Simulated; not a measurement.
# Ba2Au4S4, PBE: a self-consistent calculation at fixed positions

Program: an electronic-structure code (development build), plane waves with its own PAW datasets. The cell is strained, with displaced atoms. It was generated, and needn't be a real material.

## Input

Lengths are in Å, energies in eV and positions fractional. Keys for the starting density, mixing and convergence are left out.

```yaml
crystal:
  lattice:
    - [-0.135823, 6.567802, 0.090216]
    - [6.398669, -0.135823, -0.027823]
    - [3.159263, 3.125719, -5.95343]
  atoms:
    - { symbol: Ba, position: [0.381471, 0.641519, 0.755662] }
    - { symbol: Ba, position: [0.638406, 0.357347, 0.252542] }
    - { symbol: Au, position: [0.022361, 0.523494, 0.493744] }
    - { symbol: Au, position: [0.509264, 0.002385, 0.99286] }
    - { symbol: Au, position: [0.021652, 0.029178, 0.488209] }
    - { symbol: Au, position: [0.026374, 0.017347, 0.952519] }
    - { symbol: S, position: [0.116461, 0.372061, 0.257341] }
    - { symbol: S, position: [0.355094, 0.144037, 0.740227] }
    - { symbol: S, position: [0.850693, 0.633675, 0.761234] }
    - { symbol: S, position: [0.631533, 0.86206, 0.257875] }
kpoints:
  mp_grid: { grid: [3, 3, 3], shift: [0.5, 0.0, 0.5] }
magnetization:
  spin_polarized: false
scf:
  occupations: { method: fermi_dirac }
  lower_state_search: "off"
hamiltonian:
  pseudopotentials: { kind: paw }
  xc: pbe
basis:
  ecutwfc: 420
```

## Result

- Free energy: -68111.7028 eV per cell, -6811.1703 eV per atom (its zero depends on the PAW datasets)
- Energy extrapolated to zero smearing: -68111.7028 eV per cell
- Valence electrons: 120
- k-points at the start of the run: 14
- Spin: not polarised

Electrons near each atom are the smooth valence density's integral over a sphere (radii in Å: Ba 1.40, Au 1.40, S 1.32). The spheres may overlap, only waves up to 11 Å⁻¹ are summed, and the values aren't ionic charges.

| Atom | Electrons |
|---|---|
| Ba 1 | 7.38 |
| Ba 2 | 7.39 |
| Au 3 | 18.02 |
| Au 4 | 17.94 |
| Au 5 | 18.27 |
| Au 6 | 18.24 |
| S 7 | 6.07 |
| S 8 | 6.11 |
| S 9 | 5.58 |
| S 10 | 5.51 |

Long-wave Fourier components of the smooth valence density, as its integral over the cell times exp(-iG·r), in electrons:

| h k l | d, Å | Re | Im |
|---|---|---|---|
| 0 0 1 | 5.983 | -0.98 | 3.71 |
| 1 0 0 | 5.824 | 22.9 | -5.29 |
| 1 0 1 | 5.685 | -22.3 | 4.23 |
| 0 1 1 | 5.659 | 21.6 | 4.27 |
| 0 1 0 | 5.621 | 23.3 | -2.62 |
| 1 -1 0 | 4.678 | 0.69 | 0.68 |
| 1 1 1 | 4.487 | 1.42 | 0.62 |
| 1 -1 -1 | 3.733 | -5.39 | -5.71 |
| 1 -1 1 | 3.639 | 4.09 | 3.90 |
| 1 1 0 | 3.614 | -5.18 | -4.42 |
| 1 1 2 | 3.566 | 3.89 | 5.52 |
| 1 0 -1 | 3.452 | -32.9 | 1.38 |
| 0 1 2 | 3.397 | 28.8 | 6.68 |
| 0 1 -1 | 3.372 | 30.5 | -4.41 |

This state isn't known to be the ground state.
